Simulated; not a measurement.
# Cl8SbI3, a composed functional: a self-consistent calculation at fixed positions

Program: an electronic-structure code (development build), plane waves with its own PAW datasets. The cell matches entry 7222890 of the Crystallography Open Database, at 1.035 times its volume per atom.

## Input

Lengths are in Å, energies in eV and positions fractional. Keys for the starting density, mixing and convergence are left out.

```yaml
crystal:
  lattice:
    - [7.107218, 0.0, 0.0]
    - [1.044105, 7.053624, 0.0]
    - [0.974813, 0.080286, 7.748658]
  atoms:
    - { symbol: Cl, position: [0.50023, 0.24321, 0.91687] }
    - { symbol: Cl, position: [0.49977, 0.75679, 0.08313] }
    - { symbol: Cl, position: [0.83411, 0.22296, 0.49312] }
    - { symbol: Cl, position: [0.16589, 0.77704, 0.50688] }
    - { symbol: Cl, position: [0.71984, 0.70372, 0.43366] }
    - { symbol: Cl, position: [0.28016, 0.29628, 0.56634] }
    - { symbol: Sb, position: [0.0, 0.5, 0.5] }
    - { symbol: I, position: [0.0, 0.0, 0.0] }
    - { symbol: I, position: [0.65577, 0.2333, 0.16952] }
    - { symbol: I, position: [0.34423, 0.7667, 0.83048] }
    - { symbol: Cl, position: [0.10925, 0.46646, 0.20112] }
    - { symbol: Cl, position: [0.89075, 0.53354, 0.79888] }
kpoints:
  mp_grid: { grid: [3, 3, 3], shift: [0.5, 0.0, 0.0] }
magnetization:
  spin_polarized: false
scf:
  occupations: { method: fermi_dirac }
  lower_state_search: "off"
hamiltonian:
  pseudopotentials: { kind: paw }
  xc: { exchange: { slater: 0.29, rpw86: 0.71 }, correlation: pbe }
basis:
  ecutwfc: 420
```

## Result

- Free energy: -37525.9189 eV per cell, -3127.1599 eV per atom (its zero depends on the PAW datasets)
- Energy extrapolated to zero smearing: -37525.9167 eV per cell
- Valence electrons: 122
- k-points at the start of the run: 14
- Spin: not polarised

Electrons near each atom are the smooth valence density's integral over a sphere (radii in Å: Cl 1.28, Sb 1.40, I 1.40). The spheres may overlap, only waves up to 11 Å⁻¹ are summed, and the values aren't ionic charges.

| Atom | Electrons |
|---|---|
| Cl 1 | 6.12 |
| Cl 2 | 6.12 |
| Cl 3 | 6.15 |
| Cl 4 | 6.15 |
| Cl 5 | 6.17 |
| Cl 6 | 6.17 |
| Sb 7 | 13.18 |
| I 8 | 14.94 |
| I 9 | 14.91 |
| I 10 | 14.91 |
| Cl 11 | 6.18 |
| Cl 12 | 6.18 |

Long-wave Fourier components of the smooth valence density, as the integral over the cell of the density times exp(-iG·r), in electrons:

| h k l | d, Å | Re | Im |
|---|---|---|---|
| 0 0 1 | 7.749 | 7.58 | 0.00 |
| 0 1 0 | 7.053 | -7.81 | 0.00 |
| 1 0 0 | 6.978 | 12.6 | 0.00 |
| 1 0 1 | 5.532 | 1.88 | 0.00 |
| 1 1 0 | 5.362 | 13.3 | 0.00 |
| 0 1 1 | 5.243 | 8.65 | 0.00 |
| 0 1 -1 | 5.189 | 42.2 | 0.00 |
| 1 0 -1 | 4.897 | -33.2 | 0.00 |
| 1 -1 0 | 4.638 | -25.7 | 0.00 |
| 1 1 1 | 4.635 | 41.8 | 0.00 |
| 1 1 -1 | 4.213 | 17.0 | 0.00 |
| 1 -1 1 | 4.117 | 10.5 | 0.00 |
| 0 0 2 | 3.874 | 21.9 | 0.00 |
| 1 -1 -1 | 3.855 | 7.31 | 0.00 |

This state isn't known to be the ground state.
